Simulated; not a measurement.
# F6Rb2KCr, PBE +U: a self-consistent calculation at fixed positions

Program: an electronic-structure code (development build), plane waves with its own PAW datasets. The cell is strained, with displaced atoms. It was generated, and needn't be a real material.

## Input

Lengths are in Å, energies in eV and positions fractional. Keys for the starting density, mixing and convergence are left out.

```yaml
crystal:
  lattice:
    - [0.009254, 4.353194, 4.355365]
    - [4.332491, -0.001244, 4.365863]
    - [4.332173, 4.363374, -0.000926]
  atoms:
    - { symbol: F, position: [0.73477, 0.258117, 0.208775] }
    - { symbol: F, position: [0.231483, 0.768421, 0.23025] }
    - { symbol: F, position: [0.219771, 0.758507, 0.803576] }
    - { symbol: F, position: [0.80067, 0.200072, 0.744987] }
    - { symbol: F, position: [0.225134, 0.242444, 0.772112] }
    - { symbol: F, position: [0.82854, 0.789437, 0.21126] }
    - { symbol: Rb, position: [0.241081, 0.278349, 0.270558] }
    - { symbol: Rb, position: [0.773417, 0.705923, 0.718291] }
    - { symbol: K, position: [0.482374, 0.546826, 0.484492] }
    - { symbol: Cr, position: [0.977361, 0.053735, 0.980618] }
kpoints:
  mp_grid: { grid: [4, 4, 4], shift: [0.5, 0.5, 0.5] }
magnetization:
  spin_polarized: false
scf:
  occupations: { method: fermi_dirac }
hamiltonian:
  pseudopotentials: { kind: paw }
  xc: pbe
  hubbard:
    projectors: all-electron-ortho-atomic
    sites: [{ species: Cr, l: d, u_eff: 3.08 }]
basis:
  ecutwfc: 420
```

## Result

- Free energy: -16305.8081 eV per cell, -1630.5808 eV per atom (its zero depends on the PAW datasets)
- Energy extrapolated to zero smearing: -16305.7319 eV per cell
- Valence electrons: 83
- k-points at the start of the run: 32
- Spin: not polarised

Electrons near each atom are the smooth valence density's integral over a sphere (radii in Å: F 0.96, Rb 1.40, K 1.40, Cr 1.40). The spheres may overlap, only waves up to 11 Å⁻¹ are summed, and the values aren't ionic charges.

| Atom | Electrons |
|---|---|
| F 1 | 6.73 |
| F 2 | 6.71 |
| F 3 | 6.71 |
| F 4 | 6.74 |
| F 5 | 6.72 |
| F 6 | 6.74 |
| Rb 7 | 7.47 |
| Rb 8 | 7.47 |
| K 9 | 8.05 |
| Cr 10 | 14.22 |

Eigenvalues of the Hubbard occupation matrices (for one spin):

- Cr 10 3d: 0.13 0.19 0.23 0.60 0.98

Long-wave Fourier components of the smooth valence density, as its integral over the cell times exp(-iG·r), in electrons:

| h k l | d, Å | Re | Im |
|---|---|---|---|
| 0 1 0 | 5.027 | 5.98 | -1.74 |
| 0 0 1 | 5.026 | 9.31 | 0.65 |
| 1 1 1 | 5.025 | 15.7 | -0.68 |
| 1 0 0 | 5.011 | 13.3 | -0.23 |
| 1 1 0 | 4.361 | 20.1 | 0.74 |
| 1 0 1 | 4.359 | 17.6 | 4.44 |
| 0 1 1 | 4.328 | 19.1 | -1.85 |
| 0 1 -1 | 3.087 | 11.4 | -4.80 |
| 2 1 1 | 3.079 | 14.4 | 6.56 |
| 1 2 1 | 3.075 | 11.3 | 0.06 |
| 1 1 2 | 3.074 | 12.6 | -2.58 |
| 1 0 -1 | 3.068 | 13.7 | -2.15 |
| 1 -1 0 | 3.068 | 11.2 | 4.67 |
| 1 2 0 | 2.631 | 1.93 | 0.18 |

This state isn't known to be the ground state.
